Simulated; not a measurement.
# Ni2Ag4O4, r2SCAN +U: a self-consistent calculation at fixed positions

Program: an electronic-structure code (development build), plane waves with its own PAW datasets. The cell matches entry 1509683 of the Crystallography Open Database, at 1.019 times its volume per atom.

## Input

Lengths are in Å, energies in eV and positions fractional. Keys for the starting density, mixing and convergence are left out.

```yaml
crystal:
  lattice:
    - [1.46885803, 0.84804626, 8.0608622]
    - [-1.46885803, 0.84804626, 8.0608622]
    - [0.0, -3.39218504, 16.1217244]
  atoms:
    - { symbol: Ni, position: [0.0, 0.0, 0.0], spin: 2.0 }
    - { symbol: Ni, position: [0.0, 0.0, 0.5], spin: 2.0 }
    - { symbol: Ag, position: [0.21395, 0.21395, 0.106975] }
    - { symbol: Ag, position: [0.21395, 0.21395, 0.606975] }
    - { symbol: Ag, position: [0.78605, 0.78605, 0.393025] }
    - { symbol: Ag, position: [0.78605, 0.78605, 0.893025] }
    - { symbol: O, position: [0.37589, 0.37589, 0.187945] }
    - { symbol: O, position: [0.37589, 0.37589, 0.687945] }
    - { symbol: O, position: [0.62411, 0.62411, 0.312055] }
    - { symbol: O, position: [0.62411, 0.62411, 0.812055] }
kpoints:
  mp_grid: { grid: [7, 7, 4], shift: [0.0, 0.0, 0.0] }
magnetization:
  spin_polarized: true
scf:
  occupations: { method: fermi_dirac }
hamiltonian:
  pseudopotentials: { kind: paw }
  xc: r2scan
  hubbard:
    projectors: all-electron-ortho-atomic
    sites: [{ species: Ni, l: d, u_eff: 5.24 }]
basis:
  ecutwfc: 500
```

## Result

- Free energy: -44373.3753 eV per cell, -4437.3375 eV per atom (its zero depends on the PAW datasets)
- Energy extrapolated to zero smearing: -44373.3198 eV per cell
- Valence electrons: 136
- k-points at the start of the run: 60
- Spin: collinear
- Total spin moment of the cell: about 2.5 μB

Electrons near each atom are the smooth valence density's integral over a sphere (radii in Å: Ni 1.38, Ag 1.40, O 0.95). The spheres may overlap, only waves up to 11 Å⁻¹ are summed, and the values aren't ionic charges. The spin moments are the program's own, from other spheres that don't overlap.

| Atom | Electrons | Spin moment, μB |
|---|---|---|
| Ni 1 | 18.14 | 1.51 |
| Ni 2 | 18.14 | 1.51 |
| Ag 3 | 18.00 | -0.01 |
| Ag 4 | 18.00 | -0.01 |
| Ag 5 | 18.00 | -0.01 |
| Ag 6 | 18.00 | -0.01 |
| O 7 | 5.66 | -0.18 |
| O 8 | 5.66 | -0.18 |
| O 9 | 5.66 | -0.18 |
| O 10 | 5.66 | -0.18 |

Long-wave Fourier components of the smooth valence density, as its integral over the cell times exp(-iG·r), in electrons:

| h k l | d, Å | Re | Im |
|---|---|---|---|
| 1 1 2 | 8.061 | 5.58 | 0.00 |
| 2 2 4 | 4.030 | 17.1 | 0.00 |
| 3 3 6 | 2.687 | 54.3 | 0.00 |
| 0 0 2 | 2.530 | 23.3 | 0.00 |
| 0 1 0 | 2.530 | 23.3 | 0.00 |
| 1 0 0 | 2.530 | 23.3 | 0.00 |
| 1 1 0 | 2.490 | -14.3 | 0.00 |
| 0 1 2 | 2.490 | -14.3 | 0.00 |
| 1 0 2 | 2.490 | -14.3 | 0.00 |
| 1 1 4 | 2.345 | 34.0 | 0.00 |
| 1 2 2 | 2.345 | 34.0 | 0.00 |
| 2 1 2 | 2.345 | 34.0 | 0.00 |
| 2 2 2 | 2.252 | 68.4 | 0.00 |
| 2 1 4 | 2.252 | 68.4 | 0.00 |

This state isn't known to be the ground state.
